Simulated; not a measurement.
# Hf8Cu2Si8, r2SCAN: a self-consistent calculation at fixed positions

Program: an electronic-structure code (development build), plane waves with its own PAW datasets. The cell is strained, with displaced atoms. It was generated, and needn't be a real material.

## Input

Lengths are in Å, energies in eV and positions fractional. Keys for the starting density, mixing and convergence are left out.

```yaml
crystal:
  lattice:
    - [5.067431, 5.919721, -0.153373]
    - [4.825641, -1.764871, -0.104246]
    - [-1.659404, 1.913179, -7.939353]
  atoms:
    - { symbol: Hf, position: [0.037011, 0.771036, 0.623007] }
    - { symbol: Hf, position: [0.531108, 0.298472, 0.61367] }
    - { symbol: Hf, position: [0.435125, 0.721383, 0.378927] }
    - { symbol: Hf, position: [0.93963, 0.21213, 0.389542] }
    - { symbol: Hf, position: [0.381112, 0.961918, 0.83798] }
    - { symbol: Hf, position: [0.879925, 0.477174, 0.82991] }
    - { symbol: Hf, position: [0.13092, 0.510691, 0.161359] }
    - { symbol: Hf, position: [0.596936, 0.035648, 0.164943] }
    - { symbol: Cu, position: [0.000385, 0.999348, 0.988673], spin: 1.0 }
    - { symbol: Cu, position: [0.49554, 0.491615, 0.001465], spin: 1.0 }
    - { symbol: Si, position: [0.197687, 0.167176, 0.617102] }
    - { symbol: Si, position: [0.677617, 0.703074, 0.617473] }
    - { symbol: Si, position: [0.303015, 0.31377, 0.378009] }
    - { symbol: Si, position: [0.803591, 0.810411, 0.380614] }
    - { symbol: Si, position: [0.233174, 0.541629, 0.85022] }
    - { symbol: Si, position: [0.734886, 0.056955, 0.859961] }
    - { symbol: Si, position: [0.278632, 0.936976, 0.137025] }
    - { symbol: Si, position: [0.779692, 0.43768, 0.141367] }
kpoints:
  mp_grid: { grid: [3, 4, 3], shift: [0.5, 0.5, 0.0] }
magnetization:
  spin_polarized: true
scf:
  occupations: { method: fermi_dirac, width: 0.0115 }
hamiltonian:
  pseudopotentials: { kind: paw }
  xc: r2scan
basis:
  ecutwfc: 500
```

## Result

- Free energy: -144251.9371 eV per cell, -8013.9965 eV per atom (its zero depends on the PAW datasets)
- Energy extrapolated to zero smearing: -144251.9359 eV per cell
- Valence electrons: 278
- k-points at the start of the run: 18
- Spin: collinear, with every site's spin moment under 0.01 μB

Electrons near each atom are the smooth valence density's integral over a sphere (radii in Å: Hf 1.40, Cu 1.40, Si 1.40). The spheres may overlap, only waves up to 11 Å⁻¹ are summed, and the values aren't ionic charges.

| Atom | Electrons |
|---|---|
| Hf 1 | 24.06 |
| Hf 2 | 24.05 |
| Hf 3 | 24.08 |
| Hf 4 | 23.99 |
| Hf 5 | 24.15 |
| Hf 6 | 24.08 |
| Hf 7 | 24.09 |
| Hf 8 | 24.11 |
| Cu 9 | 18.94 |
| Cu 10 | 18.99 |
| Si 11 | 3.82 |
| Si 12 | 3.83 |
| Si 13 | 3.93 |
| Si 14 | 3.76 |
| Si 15 | 3.81 |
| Si 16 | 3.76 |
| Si 17 | 3.85 |
| Si 18 | 3.69 |

Long-wave Fourier components of the smooth valence density, as its integral over the cell times exp(-iG·r), in electrons:

| h k l | d, Å | Re | Im |
|---|---|---|---|
| 0 0 1 | 7.965 | 12.6 | 2.21 |
| 1 0 0 | 7.200 | -3.73 | -5.95 |
| 1 0 1 | 5.843 | -5.41 | 3.52 |
| 1 0 -1 | 4.950 | 1.28 | -8.66 |
| 1 1 0 | 4.792 | 17.7 | 2.56 |
| 0 1 0 | 4.611 | -2.88 | -1.03 |
| 0 1 -1 | 4.606 | 6.40 | 1.27 |
| 1 1 -1 | 4.499 | -24.1 | -0.60 |
| 0 0 2 | 3.983 | 0.32 | 1.06 |
| 1 1 1 | 3.801 | -12.4 | -1.86 |
| 1 0 2 | 3.758 | -2.16 | 4.78 |
| 2 0 0 | 3.600 | 90.5 | 13.7 |
| 0 1 1 | 3.570 | -2.86 | -2.30 |
| 2 1 0 | 3.566 | 2.29 | -0.53 |

This state isn't known to be the ground state.
